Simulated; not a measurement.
# Sr4Pd4In2, a composed functional: a self-consistent calculation at fixed positions

Program: an electronic-structure code (development build), plane waves with its own PAW datasets. The cell is a slab in vacuum. It was generated, and needn't be a real material.

## Input

Lengths are in Å, energies in eV and positions fractional. Keys for the starting density, mixing and convergence are left out.

```yaml
crystal:
  lattice:
    - [6.025938, 0.0, 0.0]
    - [1.863058, 8.039646, 0.0]
    - [0.0, 0.0, 12.169067]
  atoms:
    - { symbol: Sr, position: [0.258968, 0.628296, 0.168678] }
    - { symbol: Sr, position: [0.746841, 0.845533, 0.055733] }
    - { symbol: Sr, position: [0.101839, 0.29188, 0.368871] }
    - { symbol: Sr, position: [0.209431, 0.143691, 0.066472] }
    - { symbol: Pd, position: [0.923961, 0.932387, 0.254172] }
    - { symbol: Pd, position: [0.588186, 0.39641, 0.385186] }
    - { symbol: Pd, position: [0.430593, 0.95907, 0.275644] }
    - { symbol: Pd, position: [0.823396, 0.470155, 0.150493] }
    - { symbol: In, position: [0.770769, 0.682813, 0.324801] }
    - { symbol: In, position: [0.633608, 0.211824, 0.189176] }
kpoints:
  mp_grid: { grid: [3, 3, 1], shift: [0.5, 0.5, 0.0] }
magnetization:
  spin_polarized: false
scf:
  occupations: { method: fermi_dirac, width: 0.0629 }
  lower_state_search: "off"
hamiltonian:
  pseudopotentials: { kind: paw }
  xc: { exchange: r2scan, correlation: pbesol }
basis:
  ecutwfc: 500
```

## Result

- Free energy: -53465.2663 eV per cell, -5346.5266 eV per atom (its zero depends on the PAW datasets)
- Energy extrapolated to zero smearing: -53465.2201 eV per cell
- Valence electrons: 138
- k-points at the start of the run: 5
- Spin: not polarised

Electrons near each atom are the smooth valence density's integral over a sphere (radii in Å: Sr 1.40, Pd 1.40, In 1.40). The spheres may overlap, only waves up to 11 Å⁻¹ are summed, and the values aren't ionic charges.

| Atom | Electrons |
|---|---|
| Sr 1 | 8.02 |
| Sr 2 | 8.07 |
| Sr 3 | 7.99 |
| Sr 4 | 8.01 |
| Pd 5 | 17.33 |
| Pd 6 | 17.18 |
| Pd 7 | 17.22 |
| Pd 8 | 17.30 |
| In 9 | 11.50 |
| In 10 | 11.56 |

Long-wave Fourier components of the smooth valence density, as its integral over the cell times exp(-iG·r), in electrons:

| h k l | d, Å | Re | Im |
|---|---|---|---|
| 0 0 1 | 12.169 | 8.35 | -106 |
| 0 1 0 | 8.040 | 1.60 | -4.40 |
| 0 1 1 | 6.708 | 7.92 | -0.07 |
| 0 1 -1 | 6.708 | 8.31 | 8.98 |
| 0 0 2 | 6.085 | -42.8 | -2.06 |
| 1 0 0 | 5.870 | -5.36 | 30.7 |
| 1 1 0 | 5.351 | -5.68 | -7.03 |
| 1 0 1 | 5.287 | 34.4 | 4.71 |
| 1 0 -1 | 5.287 | -14.2 | -3.09 |
| 1 1 1 | 4.899 | -12.0 | 1.71 |
| 1 1 -1 | 4.899 | -5.10 | -2.51 |
| 0 1 2 | 4.852 | -14.4 | -10.9 |
| 0 1 -2 | 4.852 | -16.4 | -8.58 |
| 1 -1 0 | 4.301 | 4.94 | -25.2 |

This state isn't known to be the ground state.
